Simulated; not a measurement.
# GaTiFe2, r2SCAN0: a self-consistent calculation at fixed positions

Program: an electronic-structure code (development build), plane waves with its own PAW datasets. The cell is strained, with displaced atoms. It was generated, and needn't be a real material.

## Input

Lengths are in Å, energies in eV and positions fractional. Keys for the starting density, mixing and convergence are left out.

```yaml
crystal:
  lattice:
    - [-0.038188, 2.93549, 2.913435]
    - [2.84881, -0.01184, 2.887088]
    - [2.917391, 2.977723, -0.080422]
  atoms:
    - { symbol: Ga, position: [0.002868, 0.99488, 0.999913] }
    - { symbol: Ti, position: [0.486666, 0.522737, 0.498987] }
    - { symbol: Fe, position: [0.241018, 0.254439, 0.252626] }
    - { symbol: Fe, position: [0.739253, 0.738906, 0.732048] }
kpoints:
  mp_grid: { grid: [3, 3, 3], shift: [0, 0, 0] }
magnetization:
  spin_polarized: false
scf:
  occupations: { method: gaussian, width: 0.112 }
hamiltonian:
  pseudopotentials: { kind: paw }
  xc: r2scan0
basis:
  ecutwfc: 500
```

## Result

The hybrid ran on the mesh above. Its free energy and density were then corrected to a 5×5×5 mesh, by adding the change that an r2SCAN run showed between the two meshes.

- Free energy: -15257.5417 eV per cell, -3814.3854 eV per atom (its zero depends on the PAW datasets)
- Valence electrons: 57
- k-points at the start of the run: 14
- Spin: not polarised

Electrons near each atom are the smooth valence density's integral over a sphere (radii in Å: Ga 1.40, Ti 1.40, Fe 1.40). The spheres may overlap, only waves up to 11 Å⁻¹ are summed, and the values aren't ionic charges.

| Atom | Electrons |
|---|---|
| Ga 1 | 12.54 |
| Ti 2 | 11.19 |
| Fe 3 | 16.08 |
| Fe 4 | 16.09 |

Long-wave Fourier components of the smooth valence density, as the integral over the cell of the density times exp(-iG·r), in electrons:

| h k l | d, Å | Re | Im |
|---|---|---|---|
| 0 0 1 | 3.462 | 0.11 | -0.12 |
| 1 0 0 | 3.397 | 1.66 | -0.85 |
| 0 1 0 | 3.355 | 0.66 | 1.42 |
| 1 1 1 | 3.338 | 4.72 | 0.96 |
| 1 0 1 | 2.962 | -6.45 | -2.03 |
| 1 1 0 | 2.939 | -6.53 | -2.19 |
| 0 1 1 | 2.901 | -6.44 | -2.23 |
| 0 1 -1 | 2.105 | 29.8 | -1.00 |
| 1 0 -1 | 2.103 | 29.8 | 0.50 |
| 1 1 2 | 2.083 | 28.9 | 2.92 |
| 2 1 1 | 2.068 | 28.8 | 3.42 |
| 1 -1 0 | 2.062 | 29.1 | 1.45 |
| 1 2 1 | 2.028 | 28.2 | 1.94 |
| 1 0 2 | 1.801 | 4.29 | -0.19 |

This state isn't known to be the ground state. Spin polarisation was switched off, and a magnetic state may lie much lower.
